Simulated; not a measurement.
# K2Se6RhNa, a composed functional: a self-consistent calculation at fixed positions

Program: an electronic-structure code (development build), plane waves with its own PAW datasets. The cell is a known structure type with other elements put in, at an estimated volume. It was generated, and needn't be a real material.

## Input

Lengths are in Å, energies in eV and positions fractional. Keys for the starting density, mixing and convergence are left out.

```yaml
crystal:
  lattice:
    - [0.0, 4.836454, 4.836454]
    - [4.836454, 0.0, 4.836454]
    - [4.836454, 4.836454, 0.0]
  atoms:
    - { symbol: K, position: [0.25, 0.25, 0.25] }
    - { symbol: K, position: [0.75, 0.75, 0.75] }
    - { symbol: Se, position: [0.762, 0.238, 0.238] }
    - { symbol: Se, position: [0.238, 0.762, 0.238] }
    - { symbol: Se, position: [0.238, 0.762, 0.762] }
    - { symbol: Se, position: [0.762, 0.238, 0.762] }
    - { symbol: Se, position: [0.238, 0.238, 0.762] }
    - { symbol: Se, position: [0.762, 0.762, 0.238] }
    - { symbol: Rh, position: [0.0, 0.0, 0.0] }
    - { symbol: Na, position: [0.5, 0.5, 0.5] }
kpoints:
  mp_grid: { grid: [3, 3, 3], shift: [0.0, 0.0, 0.0] }
magnetization:
  spin_polarized: false
scf:
  occupations: { method: fermi_dirac }
  lower_state_search: "off"
hamiltonian:
  pseudopotentials: { kind: paw }
  xc: { exchange: { rpw86: 0.35, b88: 0.65 }, correlation: pbe }
basis:
  ecutwfc: 420
```

## Result

- Free energy: -43943.4998 eV per cell, -4394.3500 eV per atom (its zero depends on the PAW datasets)
- Energy extrapolated to zero smearing: -43943.2848 eV per cell
- Valence electrons: 140
- k-points at the start of the run: 4
- Spin: not polarised

Electrons near each atom are the smooth valence density's integral over a sphere (radii in Å: K 1.40, Se 1.40, Rh 1.40, Na 1.40). The spheres may overlap, only waves up to 11 Å⁻¹ are summed, and the values aren't ionic charges.

| Atom | Electrons |
|---|---|
| K 1 | 7.82 |
| K 2 | 7.82 |
| Se 3 | 15.03 |
| Se 4 | 15.03 |
| Se 5 | 15.03 |
| Se 6 | 15.03 |
| Se 7 | 15.03 |
| Se 8 | 15.03 |
| Rh 9 | 17.09 |
| Na 10 | 8.84 |

Long-wave Fourier components of the smooth valence density, as its integral over the cell times exp(-iG·r), in electrons:

| h k l | d, Å | Re | Im |
|---|---|---|---|
| 0 0 1 | 5.585 | 13.0 | 0.00 |
| 0 1 0 | 5.585 | 13.0 | 0.00 |
| 1 0 0 | 5.585 | 13.0 | 0.00 |
| 1 1 1 | 5.585 | 13.0 | 0.00 |
| 0 1 1 | 4.837 | 35.3 | 0.00 |
| 1 0 1 | 4.837 | 35.3 | 0.00 |
| 1 1 0 | 4.837 | 35.3 | 0.00 |
| 0 1 -1 | 3.420 | 6.88 | 0.00 |
| 1 0 -1 | 3.420 | 6.88 | 0.00 |
| 1 1 2 | 3.420 | 6.88 | 0.00 |
| 1 2 1 | 3.420 | 6.88 | 0.00 |
| 1 -1 0 | 3.420 | 6.88 | 0.00 |
| 2 1 1 | 3.420 | 6.88 | 0.00 |
| 0 1 2 | 2.917 | 2.38 | 0.00 |

This state isn't known to be the ground state.
